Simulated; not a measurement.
# KTmSe2, r2SCAN: a self-consistent calculation at fixed positions

Program: an electronic-structure code (development build), plane waves with its own PAW datasets. The cell is a known structure type with other elements put in, at an estimated volume. It was generated, and needn't be a real material.

## Input

Lengths are in Å, energies in eV and positions fractional. Keys for the starting density, mixing and convergence are left out.

```yaml
crystal:
  lattice:
    - [2.03701354, 3.52820768, 0.0]
    - [-2.03701354, 3.52820768, 0.0]
    - [0.0, -2.35213878, 7.45963813]
  atoms:
    - { symbol: K, position: [0.0, 0.0, 0.0] }
    - { symbol: Tm, position: [0.5, 0.5, 0.5] }
    - { symbol: Se, position: [0.23376, 0.23376, 0.70128] }
    - { symbol: Se, position: [0.76624, 0.76624, 0.29872] }
kpoints:
  mp_grid: { grid: [5, 5, 3], shift: [0.0, 0.0, 0.0] }
magnetization:
  spin_polarized: false
scf:
  occupations: { method: fermi_dirac, width: 0.0759 }
  lower_state_search: standard
hamiltonian:
  pseudopotentials: { kind: paw }
  xc: r2scan
basis:
  ecutwfc: 500
```

## Result

- Free energy: -25427.8265 eV per cell, -6356.9566 eV per atom (its zero depends on the PAW datasets)
- Energy extrapolated to zero smearing: -25427.7220 eV per cell
- Valence electrons: 64
- k-points at the start of the run: 24
- Spin: not polarised

Electrons near each atom are the smooth valence density's integral over a sphere (radii in Å: K 1.40, Tm 1.40, Se 1.40). The spheres may overlap, only waves up to 11 Å⁻¹ are summed, and the values aren't ionic charges.

| Atom | Electrons |
|---|---|
| K 1 | 7.89 |
| Tm 2 | 20.83 |
| Se 3 | 15.16 |
| Se 4 | 15.16 |

Long-wave Fourier components of the smooth valence density, as its integral over the cell times exp(-iG·r), in electrons:

| h k l | d, Å | Re | Im |
|---|---|---|---|
| 0 0 1 | 7.460 | -22.3 | 0.00 |
| 0 0 2 | 3.730 | 3.10 | 0.00 |
| 0 1 0 | 3.485 | -8.80 | 0.00 |
| 1 0 0 | 3.485 | -8.80 | 0.00 |
| 1 1 -1 | 3.485 | -8.80 | 0.00 |
| 0 1 -1 | 3.365 | -0.78 | 0.00 |
| 1 0 -1 | 3.365 | -0.78 | 0.00 |
| 1 1 0 | 3.365 | -0.77 | 0.00 |
| 0 1 1 | 2.984 | 40.7 | 0.00 |
| 1 0 1 | 2.984 | 40.7 | 0.00 |
| 1 1 -2 | 2.984 | 40.7 | 0.00 |
| 0 1 -2 | 2.771 | -0.20 | 0.00 |
| 1 0 -2 | 2.771 | -0.20 | 0.00 |
| 1 1 1 | 2.771 | -0.20 | 0.00 |

This state isn't known to be the ground state.
